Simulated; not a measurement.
# Mg4Li4N4, r2SCAN: a self-consistent calculation at fixed positions

Program: an electronic-structure code (development build), plane waves with its own PAW datasets. The cell is a slab in vacuum. It was generated, and needn't be a real material.

## Input

Lengths are in Å, energies in eV and positions fractional. Keys for the starting density, mixing and convergence are left out.

```yaml
crystal:
  lattice:
    - [5.129399, 0.0, 0.0]
    - [0.205999, -7.120661, 0.0]
    - [0.0, 0.0, 15.773177]
  atoms:
    - { symbol: Mg, position: [0.982814, 0.139833, 0.054993] }
    - { symbol: Mg, position: [0.481535, 0.349915, 0.164439] }
    - { symbol: Mg, position: [0.52465, 0.646557, 0.055317] }
    - { symbol: Mg, position: [0.024813, 0.857859, 0.167155] }
    - { symbol: Li, position: [0.464735, 0.092262, 0.056958] }
    - { symbol: Li, position: [0.973412, 0.405395, 0.165481] }
    - { symbol: Li, position: [0.030932, 0.592004, 0.054092] }
    - { symbol: Li, position: [0.538697, 0.906247, 0.164085] }
    - { symbol: "N", position: [0.739298, 0.379547, 0.056507] }
    - { symbol: "N", position: [0.245614, 0.125825, 0.161791] }
    - { symbol: "N", position: [0.770397, 0.87757, 0.055404] }
    - { symbol: "N", position: [0.266998, 0.625832, 0.165014] }
kpoints:
  mp_grid: { grid: [4, 3, 1], shift: [0.5, 0.5, 0.0] }
magnetization:
  spin_polarized: false
scf:
  occupations: { method: fermi_dirac }
  lower_state_search: "off"
hamiltonian:
  pseudopotentials: { kind: paw }
  xc: r2scan
basis:
  ecutwfc: 500
```

## Result

- Free energy: -10067.1879 eV per cell, -838.9323 eV per atom (its zero depends on the PAW datasets)
- Energy extrapolated to zero smearing: -10067.1869 eV per cell
- Valence electrons: 72
- k-points at the start of the run: 6
- Spin: not polarised

Electrons near each atom are the smooth valence density's integral over a sphere (radii in Å: Mg 1.40, Li 1.40, N 1.02). The spheres may overlap, only waves up to 11 Å⁻¹ are summed, and the values aren't ionic charges.

| Atom | Electrons |
|---|---|
| Mg 1 | 9.26 |
| Mg 2 | 9.29 |
| Mg 3 | 9.24 |
| Mg 4 | 9.25 |
| Li 5 | 3.13 |
| Li 6 | 3.00 |
| Li 7 | 2.99 |
| Li 8 | 3.07 |
| N 9 | 4.74 |
| N 10 | 4.76 |
| N 11 | 4.73 |
| N 12 | 4.73 |

Long-wave Fourier components of the smooth valence density, as its integral over the cell times exp(-iG·r), in electrons:

| h k l | d, Å | Re | Im |
|---|---|---|---|
| 0 0 1 | 15.773 | 51.4 | -42.6 |
| 0 0 2 | 7.887 | 9.69 | -51.4 |
| 0 1 0 | 7.121 | 0.60 | 0.00 |
| 0 1 1 | 6.490 | 0.33 | -0.42 |
| 0 1 -1 | 6.490 | 0.49 | 0.34 |
| 0 1 2 | 5.285 | -0.26 | -0.40 |
| 0 1 -2 | 5.285 | 0.30 | 0.51 |
| 0 0 3 | 5.258 | -15.8 | -28.6 |
| 1 0 0 | 5.127 | -0.04 | -0.11 |
| 1 0 1 | 4.876 | -5.83 | 4.89 |
| 1 0 -1 | 4.876 | 5.87 | 4.50 |
| 1 0 2 | 4.299 | -2.34 | 13.4 |
| 1 0 -2 | 4.299 | 2.85 | 12.7 |
| 0 1 3 | 4.230 | -0.55 | 0.23 |

This state isn't known to be the ground state.
